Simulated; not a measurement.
# PH4Zn, PBE: a self-consistent calculation at fixed positions

Program: an electronic-structure code (development build), plane waves with its own PAW datasets. The cell is a crystal's, with a point defect. It was generated, and needn't be a real material.

## Input

Lengths are in Å, energies in eV and positions fractional. Keys for the starting density, mixing and convergence are left out.

```yaml
crystal:
  lattice:
    - [-0.016947, 4.717544, 0.011089]
    - [4.781171, -0.016947, 0.03168]
    - [2.357505, 2.341685, -3.714403]
  atoms:
    - { symbol: P, position: [0.75771, 0.260888, 0.530765] }
    - { symbol: H, position: [0.413757, 0.893065, 0.751913] }
    - { symbol: H, position: [0.103026, 0.164686, 0.229131] }
    - { symbol: H, position: [0.859756, 0.326329, 0.707315] }
    - { symbol: H, position: [0.658089, 0.625294, 0.247277] }
    - { symbol: Zn, position: [0.990978, 0.031767, 0.011298] }
kpoints:
  mp_grid: { grid: [5, 5, 5], shift: [0.0, 0.5, 0.0] }
magnetization:
  spin_polarized: false
scf:
  occupations: { method: fermi_dirac }
  lower_state_search: "off"
hamiltonian:
  pseudopotentials: { kind: paw }
  xc: pbe
basis:
  ecutwfc: 420
```

## Result

- Free energy: -4133.3698 eV per cell, -688.8950 eV per atom (its zero depends on the PAW datasets)
- Energy extrapolated to zero smearing: -4133.3386 eV per cell
- Valence electrons: 21
- k-points at the start of the run: 63
- Spin: not polarised

Electrons near each atom are the smooth valence density's integral over a sphere (radii in Å: P 1.39, H 0.66, Zn 1.40). The spheres may overlap, only waves up to 11 Å⁻¹ are summed, and the values aren't ionic charges.

| Atom | Electrons |
|---|---|
| P 1 | 4.58 |
| H 2 | 0.54 |
| H 3 | 0.60 |
| H 4 | 0.82 |
| H 5 | 0.55 |
| Zn 6 | 11.18 |

Long-wave Fourier components of the smooth valence density, as its integral over the cell times exp(-iG·r), in electrons:

| h k l | d, Å | Re | Im |
|---|---|---|---|
| 0 1 0 | 4.051 | 9.37 | -4.95 |
| 0 1 1 | 4.003 | 10.2 | 0.59 |
| 1 0 0 | 3.997 | 9.70 | 3.61 |
| 1 0 1 | 3.980 | 8.88 | -3.41 |
| 0 0 1 | 3.736 | 6.83 | -0.23 |
| 1 -1 0 | 3.370 | 6.54 | 2.57 |
| 1 1 1 | 3.346 | 6.35 | -0.91 |
| 1 -1 1 | 2.510 | 8.68 | -0.89 |
| 1 1 0 | 2.508 | 8.37 | -3.34 |
| 1 -1 -1 | 2.495 | 8.47 | 4.72 |
| 1 1 2 | 2.477 | 7.85 | -0.67 |
| 0 2 1 | 2.390 | 5.53 | -3.73 |
| 2 0 1 | 2.359 | 6.20 | 0.05 |
| 0 1 -1 | 2.221 | 6.84 | -0.34 |

This state isn't known to be the ground state.
